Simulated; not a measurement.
# C4La2Si4, a composed functional: a self-consistent calculation at fixed positions

Program: an electronic-structure code (development build), plane waves with its own PAW datasets. The cell is a known structure type with other elements put in, then strained and with its atoms displaced. It was generated, and needn't be a real material.

## Input

Lengths are in Å, energies in eV and positions fractional. Keys for the starting density, mixing and convergence are left out.

```yaml
crystal:
  lattice:
    - [4.145966, 0.048689, 0.057255]
    - [0.048689, 4.096151, 0.048687]
    - [0.118706, 0.100942, 8.480547]
  atoms:
    - { symbol: C, position: [0.157087, 0.514609, 0.240101] }
    - { symbol: C, position: [0.465316, 0.806467, 0.745185] }
    - { symbol: C, position: [0.819799, 0.477136, 0.249392] }
    - { symbol: C, position: [0.50221, 0.165303, 0.716733] }
    - { symbol: La, position: [0.019631, 0.97895, 0.003788] }
    - { symbol: La, position: [0.992795, 0.9699, 0.500968] }
    - { symbol: Si, position: [0.472448, 0.235678, 0.265731] }
    - { symbol: Si, position: [0.21366, 0.496237, 0.757139] }
    - { symbol: Si, position: [0.491425, 0.759795, 0.244772] }
    - { symbol: Si, position: [0.782607, 0.511919, 0.775401] }
kpoints:
  mp_grid: { grid: [4, 5, 2], shift: [0.5, 0.0, 0.5] }
magnetization:
  spin_polarized: false
scf:
  occupations: { method: fermi_dirac }
  lower_state_search: "off"
hamiltonian:
  pseudopotentials: { kind: paw }
  xc: { exchange: r2scan, correlation: pbe }
basis:
  ecutwfc: 500
```

## Result

- Free energy: -16085.6977 eV per cell, -1608.5698 eV per atom (its zero depends on the PAW datasets)
- Energy extrapolated to zero smearing: -16085.6601 eV per cell
- Valence electrons: 54
- k-points at the start of the run: 20
- Spin: not polarised

Electrons near each atom are the smooth valence density's integral over a sphere (radii in Å: C 1.06, La 1.40, Si 1.40). The spheres may overlap, only waves up to 11 Å⁻¹ are summed, and the values aren't ionic charges.

| Atom | Electrons |
|---|---|
| C 1 | 4.57 |
| C 2 | 4.46 |
| C 3 | 4.49 |
| C 4 | 4.20 |
| La 5 | 8.31 |
| La 6 | 8.26 |
| Si 7 | 5.13 |
| Si 8 | 5.35 |
| Si 9 | 5.17 |
| Si 10 | 4.90 |

Long-wave Fourier components of the smooth valence density, as its integral over the cell times exp(-iG·r), in electrons:

| h k l | d, Å | Re | Im |
|---|---|---|---|
| 0 0 1 | 8.476 | -0.17 | -0.23 |
| 0 0 2 | 4.238 | -8.00 | -1.14 |
| 1 0 0 | 4.144 | 6.05 | -1.38 |
| 0 1 0 | 4.095 | 4.85 | 2.18 |
| 1 0 1 | 3.764 | 1.40 | -4.79 |
| 0 1 1 | 3.721 | -1.37 | 4.37 |
| 1 0 -1 | 3.683 | 0.63 | 3.15 |
| 0 1 -1 | 3.654 | -0.34 | -3.47 |
| 1 0 2 | 3.004 | 11.3 | 1.08 |
| 0 1 2 | 2.980 | 12.1 | 0.02 |
| 1 1 0 | 2.947 | 3.32 | 0.42 |
| 1 0 -2 | 2.923 | 11.7 | -0.38 |
| 0 1 -2 | 2.911 | 12.4 | 1.62 |
| 1 -1 0 | 2.879 | 1.40 | -1.70 |

This state isn't known to be the ground state.
